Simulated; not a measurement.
# Pr4Cu4S8, PBEsol: a self-consistent calculation at fixed positions

Program: an electronic-structure code (development build), plane waves with its own PAW datasets. The cell is strained, with displaced atoms. It was generated, and needn't be a real material.

## Input

Lengths are in Å, energies in eV and positions fractional. Keys for the starting density, mixing and convergence are left out.

```yaml
crystal:
  lattice:
    - [6.594772, -0.024373, -0.018986]
    - [-0.026855, 7.202066, 0.052041]
    - [-1.062822, 0.052759, 6.754]
  atoms:
    - { symbol: Pr, position: [0.813154, 0.047609, 0.210115] }
    - { symbol: Pr, position: [0.204753, 0.561832, 0.323538] }
    - { symbol: Pr, position: [0.187974, 0.93646, 0.817191] }
    - { symbol: Pr, position: [0.827545, 0.451372, 0.71808] }
    - { symbol: Cu, position: [0.407192, 0.141103, 0.421584] }
    - { symbol: Cu, position: [0.592685, 0.648939, 0.052981] }
    - { symbol: Cu, position: [0.58595, 0.834153, 0.564851] }
    - { symbol: Cu, position: [0.420099, 0.360881, 0.941145] }
    - { symbol: S, position: [0.424804, 0.616906, 0.721044] }
    - { symbol: S, position: [0.578929, 0.124487, 0.761969] }
    - { symbol: S, position: [0.575054, 0.386554, 0.278906] }
    - { symbol: S, position: [0.43084, 0.879143, 0.245884] }
    - { symbol: S, position: [0.088008, 0.226207, 0.497706] }
    - { symbol: S, position: [0.899285, 0.721851, 0.996356] }
    - { symbol: S, position: [0.920756, 0.775263, 0.505002] }
    - { symbol: S, position: [0.074152, 0.282891, 0.998037] }
kpoints:
  mp_grid: { grid: [3, 3, 3], shift: [0.5, 0.0, 0.0] }
magnetization:
  spin_polarized: false
scf:
  occupations: { method: fermi_dirac }
  lower_state_search: "off"
hamiltonian:
  pseudopotentials: { kind: paw }
  xc: pbesol
basis:
  ecutwfc: 420
```

## Result

- Free energy: -60820.1939 eV per cell, -3801.2621 eV per atom (its zero depends on the PAW datasets)
- Energy extrapolated to zero smearing: -60819.2054 eV per cell
- Valence electrons: 176
- k-points at the start of the run: 14
- Spin: not polarised

Electrons near each atom are the smooth valence density's integral over a sphere (radii in Å: Pr 1.40, Cu 1.40, S 1.32). The spheres may overlap, only waves up to 11 Å⁻¹ are summed, and the values aren't ionic charges.

| Atom | Electrons |
|---|---|
| Pr 1 | 10.40 |
| Pr 2 | 10.39 |
| Pr 3 | 10.37 |
| Pr 4 | 10.46 |
| Cu 5 | 18.73 |
| Cu 6 | 18.77 |
| Cu 7 | 18.79 |
| Cu 8 | 18.62 |
| S 9 | 5.48 |
| S 10 | 5.35 |
| S 11 | 5.39 |
| S 12 | 5.49 |
| S 13 | 5.40 |
| S 14 | 5.48 |
| S 15 | 5.44 |
| S 16 | 5.41 |

Long-wave Fourier components of the smooth valence density, as its integral over the cell times exp(-iG·r), in electrons:

| h k l | d, Å | Re | Im |
|---|---|---|---|
| 0 1 0 | 7.201 | -2.54 | 4.13 |
| 0 0 1 | 6.750 | 0.18 | -0.18 |
| 1 0 0 | 6.512 | -45.3 | 0.54 |
| 1 0 -1 | 5.108 | 1.75 | 1.20 |
| 0 1 1 | 4.961 | -30.3 | -5.55 |
| 0 1 -1 | 4.890 | -24.7 | 2.62 |
| 1 -1 0 | 4.842 | 22.5 | 0.84 |
| 1 1 0 | 4.818 | -19.0 | -2.98 |
| 1 0 1 | 4.355 | -2.16 | 5.18 |
| 1 -1 -1 | 4.196 | 18.9 | -2.87 |
| 1 1 -1 | 4.137 | 15.6 | -1.35 |
| 1 1 1 | 3.736 | 42.1 | 0.47 |
| 1 -1 1 | 3.717 | 38.9 | -3.76 |
| 0 2 0 | 3.601 | -8.82 | -0.82 |

This state isn't known to be the ground state.
